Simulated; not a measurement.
# CeB2, PBE: a self-consistent calculation at fixed positions

Program: an electronic-structure code (development build), plane waves with its own PAW datasets. The cell is a known structure type with other elements put in, then strained and with its atoms displaced. It was generated, and needn't be a real material.

## Input

Lengths are in Å, energies in eV and positions fractional. Keys for the starting density, mixing and convergence are left out.

```yaml
crystal:
  lattice:
    - [1.747382, 3.026414, 0.006691]
    - [-1.783485, 3.047258, 0.00801]
    - [-0.001474, 0.009485, 3.84081]
  atoms:
    - { symbol: Ce, position: [0.985975, 0.000379, 0.001058] }
    - { symbol: B, position: [0.341279, 0.329819, 0.50469] }
    - { symbol: B, position: [0.663423, 0.671669, 0.508636] }
kpoints:
  mp_grid: { grid: [6, 6, 5], shift: [0.0, 0.0, 0.0] }
magnetization:
  spin_polarized: false
scf:
  occupations: { method: fermi_dirac }
  lower_state_search: "off"
hamiltonian:
  pseudopotentials: { kind: paw }
  xc: pbe
basis:
  ecutwfc: 420
```

## Result

- Free energy: -6888.3746 eV per cell, -2296.1249 eV per atom (its zero depends on the PAW datasets)
- Energy extrapolated to zero smearing: -6888.3248 eV per cell
- Valence electrons: 18
- k-points at the start of the run: 92
- Spin: not polarised

Electrons near each atom are the smooth valence density's integral over a sphere (radii in Å: Ce 1.40, B 1.15). The spheres may overlap, only waves up to 11 Å⁻¹ are summed, and the values aren't ionic charges.

| Atom | Electrons |
|---|---|
| Ce 1 | 9.47 |
| B 2 | 2.73 |
| B 3 | 2.73 |

Long-wave Fourier components of the smooth valence density, as its integral over the cell times exp(-iG·r), in electrons:

| h k l | d, Å | Re | Im |
|---|---|---|---|
| 0 0 1 | 3.841 | 2.78 | 0.12 |
| 0 1 0 | 3.068 | 3.31 | 0.00 |
| 1 0 0 | 3.037 | 3.08 | 0.44 |
| 1 1 0 | 3.037 | 3.19 | 0.43 |
| 0 1 1 | 2.401 | 3.58 | -0.07 |
| 0 1 -1 | 2.394 | 3.59 | 0.05 |
| 1 1 1 | 2.388 | 3.58 | 0.15 |
| 1 0 1 | 2.384 | 3.59 | 0.16 |
| 1 0 -1 | 2.380 | 3.61 | 0.28 |
| 1 1 -1 | 2.376 | 3.49 | 0.26 |
| 0 0 2 | 1.920 | 1.80 | -0.07 |
| 1 -1 0 | 1.765 | 1.06 | 0.05 |
| 1 2 0 | 1.765 | 1.05 | 0.04 |
| 2 1 0 | 1.747 | 0.96 | 0.08 |

This state isn't known to be the ground state.
